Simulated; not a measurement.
# Mg2Mn4O8, r2SCAN: a self-consistent calculation at fixed positions

Program: an electronic-structure code (development build), plane waves with its own PAW datasets. The cell is a slab in vacuum. It was generated, and needn't be a real material.

## Input

Lengths are in Å, energies in eV and positions fractional. Keys for the starting density, mixing and convergence are left out.

```yaml
crystal:
  lattice:
    - [5.84019, 0.0, 0.0]
    - [2.97762, -5.62432, 0.0]
    - [0.0, 0.0, 21.04374311]
  atoms:
    - { symbol: Mg, position: [0.917568, 0.893571, 0.43549896] }
    - { symbol: Mg, position: [0.601999, 0.515311, 0.49327572] }
    - { symbol: Mn, position: [0.621485, 0.972187, 0.59202341] }
    - { symbol: Mn, position: [0.114265, 0.477072, 0.59405911] }
    - { symbol: Mn, position: [0.127492, 0.961554, 0.59607946] }
    - { symbol: Mn, position: [0.272406, 0.21894, 0.47184431] }
    - { symbol: O, position: [0.461438, 0.333871, 0.53040708] }
    - { symbol: O, position: [0.949237, 0.84593, 0.52778894] }
    - { symbol: O, position: [0.947641, 0.326686, 0.52915739] }
    - { symbol: O, position: [0.103931, 0.554327, 0.40485357] }
    - { symbol: O, position: [0.096519, 0.062355, 0.41174102] }
    - { symbol: O, position: [0.448884, 0.85936, 0.52778894] }
    - { symbol: O, position: [0.594353, 0.064986, 0.40461849] }
    - { symbol: O, position: [0.591691, 0.547962, 0.40392054] }
kpoints:
  mp_grid: { grid: [4, 3, 1], shift: [0.5, 0.5, 0.0] }
magnetization:
  spin_polarized: false
scf:
  occupations: { method: fermi_dirac, width: 0.0387 }
  lower_state_search: "off"
hamiltonian:
  pseudopotentials: { kind: paw }
  xc: r2scan
efield:
  axis: 3
  dipole_correction: true
  amplitude: -0.166
basis:
  ecutwfc: 500
```

## Result

- Free energy: -23991.8330 eV per cell, -1713.7024 eV per atom (its zero depends on the PAW datasets)
- Energy extrapolated to zero smearing: -23991.7660 eV per cell
- Valence electrons: 128
- k-points at the start of the run: 6
- Spin: not polarised

Electrons near each atom are the smooth valence density's integral over a sphere (radii in Å: Mg 1.40, Mn 1.40, O 0.95). The spheres may overlap, only waves up to 11 Å⁻¹ are summed, and the values aren't ionic charges.

| Atom | Electrons |
|---|---|
| Mg 1 | 10.16 |
| Mg 2 | 9.94 |
| Mn 3 | 14.05 |
| Mn 4 | 13.86 |
| Mn 5 | 13.92 |
| Mn 6 | 14.14 |
| O 7 | 5.61 |
| O 8 | 5.54 |
| O 9 | 5.57 |
| O 10 | 5.30 |
| O 11 | 5.39 |
| O 12 | 5.56 |
| O 13 | 5.41 |
| O 14 | 5.27 |

Long-wave Fourier components of the smooth valence density, as its integral over the cell times exp(-iG·r), in electrons:

| h k l | d, Å | Re | Im |
|---|---|---|---|
| 0 0 1 | 21.044 | -114 | 8.76 |
| 0 0 2 | 10.522 | 76.8 | -13.8 |
| 0 0 3 | 7.015 | -30.8 | 13.4 |
| 0 1 0 | 5.624 | 14.5 | -4.80 |
| 0 1 1 | 5.434 | -14.1 | 10.3 |
| 0 1 -1 | 5.434 | -9.57 | 0.58 |
| 0 0 4 | 5.261 | -8.78 | -8.34 |
| 1 1 0 | 5.205 | -13.2 | 9.09 |
| 1 0 0 | 5.162 | 7.65 | -12.2 |
| 1 1 1 | 5.053 | 10.6 | -12.3 |
| 1 1 -1 | 5.053 | 12.4 | -2.01 |
| 1 0 1 | 5.013 | -1.00 | 14.0 |
| 1 0 -1 | 5.013 | -10.1 | 7.20 |
| 0 1 2 | 4.960 | 8.65 | -14.4 |

This state isn't known to be the ground state.
